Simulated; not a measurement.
# Ni4Yb2, PBE: a self-consistent calculation at fixed positions

Program: an electronic-structure code (development build), plane waves with its own PAW datasets. The cell is strained, with displaced atoms. It was generated, and needn't be a real material.

## Input

Lengths are in Å, energies in eV and positions fractional. Keys for the starting density, mixing and convergence are left out.

```yaml
crystal:
  lattice:
    - [-0.031123, 3.426132, 3.430097]
    - [3.473457, -0.034581, 3.433555]
    - [3.45963, 3.415763, -0.020755]
  atoms:
    - { symbol: Ni, position: [0.606015, 0.659868, 0.624746] }
    - { symbol: Ni, position: [0.137278, 0.650643, 0.599385] }
    - { symbol: Ni, position: [0.619397, 0.663583, 0.146075] }
    - { symbol: Ni, position: [0.645414, 0.066162, 0.610809] }
    - { symbol: Yb, position: [0.993847, 0.999074, 0.977505] }
    - { symbol: Yb, position: [0.237879, 0.225955, 0.256463] }
kpoints:
  mp_grid: { grid: [5, 5, 5], shift: [0.5, 0.0, 0.5] }
magnetization:
  spin_polarized: false
scf:
  occupations: { method: fermi_dirac }
hamiltonian:
  pseudopotentials: { kind: paw }
  xc: pbe
basis:
  ecutwfc: 420
```

## Result

- Free energy: -50949.2917 eV per cell, -8491.5486 eV per atom (its zero depends on the PAW datasets)
- Energy extrapolated to zero smearing: -50949.1115 eV per cell
- Valence electrons: 120
- k-points at the start of the run: 63
- Spin: not polarised

Electrons near each atom are the smooth valence density's integral over a sphere (radii in Å: Ni 1.38, Yb 1.40). The spheres may overlap, only waves up to 11 Å⁻¹ are summed, and the values aren't ionic charges.

| Atom | Electrons |
|---|---|
| Ni 1 | 18.27 |
| Ni 2 | 18.08 |
| Ni 3 | 18.08 |
| Ni 4 | 18.23 |
| Yb 5 | 22.39 |
| Yb 6 | 22.43 |

Long-wave Fourier components of the smooth valence density, as its integral over the cell times exp(-iG·r), in electrons:

| h k l | d, Å | Re | Im |
|---|---|---|---|
| 0 1 0 | 4.008 | 10.9 | 13.6 |
| 1 0 0 | 4.003 | -2.16 | 2.14 |
| 0 0 1 | 3.987 | -7.63 | 1.07 |
| 1 1 1 | 3.955 | -5.18 | 1.61 |
| 0 1 1 | 3.482 | -4.35 | -1.52 |
| 1 1 0 | 3.442 | -4.03 | -3.66 |
| 1 0 1 | 3.438 | 1.11 | 2.56 |
| 1 -1 0 | 2.462 | 28.9 | 11.6 |
| 1 0 -1 | 2.454 | 28.5 | -0.15 |
| 1 2 1 | 2.442 | 28.5 | -6.15 |
| 0 1 -1 | 2.441 | 27.7 | -7.74 |
| 1 1 2 | 2.431 | 27.7 | 19.2 |
| 2 1 1 | 2.424 | 26.8 | 7.23 |
| 1 -1 -1 | 2.104 | 31.0 | 20.7 |

This state isn't known to be the ground state.
